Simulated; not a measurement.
# La4S4O4Ag4, r2SCAN: a self-consistent calculation at fixed positions

Program: an electronic-structure code (development build), plane waves with its own PAW datasets. The cell is a slab in vacuum. It was generated, and needn't be a real material.

## Input

Lengths are in Å, energies in eV and positions fractional. Keys for the starting density, mixing and convergence are left out.

```yaml
crystal:
  lattice:
    - [4.049171, 0.0, 0.0]
    - [-0.067202, 4.236835, 0.0]
    - [0.0, 0.0, 33.47912811]
  atoms:
    - { symbol: La, position: [0.259317, 0.151074, 0.42992674] }
    - { symbol: La, position: [0.333205, 0.119589, 0.69679071] }
    - { symbol: La, position: [0.783302, 0.66076, 0.35356631] }
    - { symbol: La, position: [0.836466, 0.620661, 0.62172128] }
    - { symbol: S, position: [0.255943, 0.223967, 0.30801894] }
    - { symbol: S, position: [0.297669, 0.118095, 0.58200388] }
    - { symbol: S, position: [0.808657, 0.674132, 0.47235079] }
    - { symbol: S, position: [0.842354, 0.537191, 0.74611047] }
    - { symbol: O, position: [0.746419, 0.179388, 0.38888718] }
    - { symbol: O, position: [0.8287, 0.079869, 0.66162208] }
    - { symbol: O, position: [0.276837, 0.709519, 0.39044083] }
    - { symbol: O, position: [0.307467, 0.616306, 0.66125259] }
    - { symbol: Ag, position: [0.780781, 0.228482, 0.25778034] }
    - { symbol: Ag, position: [0.805675, 0.15471, 0.5275397] }
    - { symbol: Ag, position: [0.27102, 0.728595, 0.25388953] }
    - { symbol: Ag, position: [0.285527, 0.646875, 0.52702419] }
kpoints:
  mp_grid: { grid: [5, 4, 1], shift: [0.5, 0.5, 0.0] }
magnetization:
  spin_polarized: false
scf:
  occupations: { method: fermi_dirac }
  lower_state_search: "off"
hamiltonian:
  pseudopotentials: { kind: paw }
  xc: r2scan
efield:
  axis: 3
  dipole_correction: true
  amplitude: 0.145
basis:
  ecutwfc: 500
```

## Result

- Free energy: -61392.6958 eV per cell, -3837.0435 eV per atom (its zero depends on the PAW datasets)
- Energy extrapolated to zero smearing: -61392.5596 eV per cell
- Valence electrons: 168
- k-points at the start of the run: 10
- Spin: not polarised

Electrons near each atom are the smooth valence density's integral over a sphere (radii in Å: La 1.40, S 1.32, O 0.95, Ag 1.40). The spheres may overlap, only waves up to 11 Å⁻¹ are summed, and the values aren't ionic charges.

| Atom | Electrons |
|---|---|
| La 1 | 8.17 |
| La 2 | 8.19 |
| La 3 | 8.20 |
| La 4 | 8.19 |
| S 5 | 5.31 |
| S 6 | 5.29 |
| S 7 | 5.29 |
| S 8 | 5.02 |
| O 9 | 5.70 |
| O 10 | 5.72 |
| O 11 | 5.72 |
| O 12 | 5.71 |
| Ag 13 | 17.98 |
| Ag 14 | 18.01 |
| Ag 15 | 17.92 |
| Ag 16 | 18.01 |

Long-wave Fourier components of the smooth valence density, as the integral over the cell of the density times exp(-iG·r), in electrons:

| h k l | d, Å | Re | Im |
|---|---|---|---|
| 0 0 1 | 33.479 | -95.4 | -22.0 |
| 0 0 2 | 16.740 | -10.8 | -6.96 |
| 0 0 3 | 11.160 | 11.9 | 33.8 |
| 0 0 4 | 8.370 | 35.5 | -7.77 |
| 0 0 5 | 6.696 | -22.4 | -14.5 |
| 0 0 6 | 5.580 | -13.2 | -22.6 |
| 0 0 7 | 4.783 | -6.15 | 63.3 |
| 0 1 0 | 4.237 | -0.78 | -1.06 |
| 0 1 1 | 4.203 | -1.06 | -0.70 |
| 0 1 -1 | 4.203 | -0.78 | 0.47 |
| 0 0 8 | 4.185 | 36.3 | -42.0 |
| 0 1 2 | 4.107 | 2.50 | 1.50 |
| 0 1 -2 | 4.107 | 1.14 | 2.85 |
| 1 0 0 | 4.049 | 5.67 | -1.82 |

This state isn't known to be the ground state.
